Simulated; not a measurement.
# Bi2Ca4, a composed functional: a self-consistent calculation at fixed positions

Program: an electronic-structure code (development build), plane waves with its own PAW datasets. The cell is a slab in vacuum. It was generated, and needn't be a real material.

## Input

Lengths are in Å, energies in eV and positions fractional. Keys for the starting density, mixing and convergence are left out.

```yaml
crystal:
  lattice:
    - [4.797114, 0.0, 0.0]
    - [2.443294, -8.820282, 0.0]
    - [0.0, 0.0, 20.94231776]
  atoms:
    - { symbol: Bi, position: [0.094745, 0.819798, 0.50632746] }
    - { symbol: Ca, position: [0.673754, 0.696232, 0.40587676] }
    - { symbol: Ca, position: [0.229493, 0.464755, 0.55164807] }
    - { symbol: Ca, position: [0.451972, 0.066772, 0.48076427] }
    - { symbol: Ca, position: [0.919026, 0.153567, 0.59412324] }
    - { symbol: Bi, position: [0.831675, 0.331342, 0.44167906] }
kpoints:
  mp_grid: { grid: [4, 2, 1], shift: [0.0, 0.5, 0.0] }
magnetization:
  spin_polarized: false
scf:
  occupations: { method: fermi_dirac }
  lower_state_search: "off"
hamiltonian:
  pseudopotentials: { kind: paw }
  xc: { exchange: r2scan, correlation: pbesol }
efield:
  axis: 3
  dipole_correction: true
basis:
  ecutwfc: 500
```

## Result

- Free energy: -32153.5000 eV per cell, -5358.9167 eV per atom (its zero depends on the PAW datasets)
- Energy extrapolated to zero smearing: -32153.4841 eV per cell
- Valence electrons: 70
- k-points at the start of the run: 4
- Spin: not polarised

Electrons near each atom are the smooth valence density's integral over a sphere (radii in Å: Bi 1.40, Ca 1.40). The spheres may overlap, only waves up to 11 Å⁻¹ are summed, and the values aren't ionic charges.

| Atom | Electrons |
|---|---|
| Bi 1 | 12.96 |
| Ca 2 | 8.28 |
| Ca 3 | 8.28 |
| Ca 4 | 8.35 |
| Ca 5 | 8.28 |
| Bi 6 | 12.89 |

Long-wave Fourier components of the smooth valence density, as its integral over the cell times exp(-iG·r), in electrons:

| h k l | d, Å | Re | Im |
|---|---|---|---|
| 0 0 1 | 20.942 | -64.0 | -2.75 |
| 0 0 2 | 10.471 | 48.5 | 5.02 |
| 0 1 0 | 8.820 | 0.69 | -4.49 |
| 0 1 1 | 8.129 | 2.79 | 6.91 |
| 0 1 -1 | 8.129 | -5.12 | 0.12 |
| 0 0 3 | 6.981 | -29.0 | -6.30 |
| 0 1 2 | 6.746 | -2.90 | -6.07 |
| 0 1 -2 | 6.746 | 7.88 | 4.12 |
| 0 1 3 | 5.474 | -1.24 | 1.93 |
| 0 1 -3 | 5.474 | -7.68 | -6.48 |
| 0 0 4 | 5.236 | 11.4 | 6.32 |
| 1 1 0 | 4.635 | 7.29 | -4.53 |
| 1 0 0 | 4.623 | 11.8 | 3.87 |
| 1 1 1 | 4.525 | -13.7 | 7.21 |

This state isn't known to be the ground state.
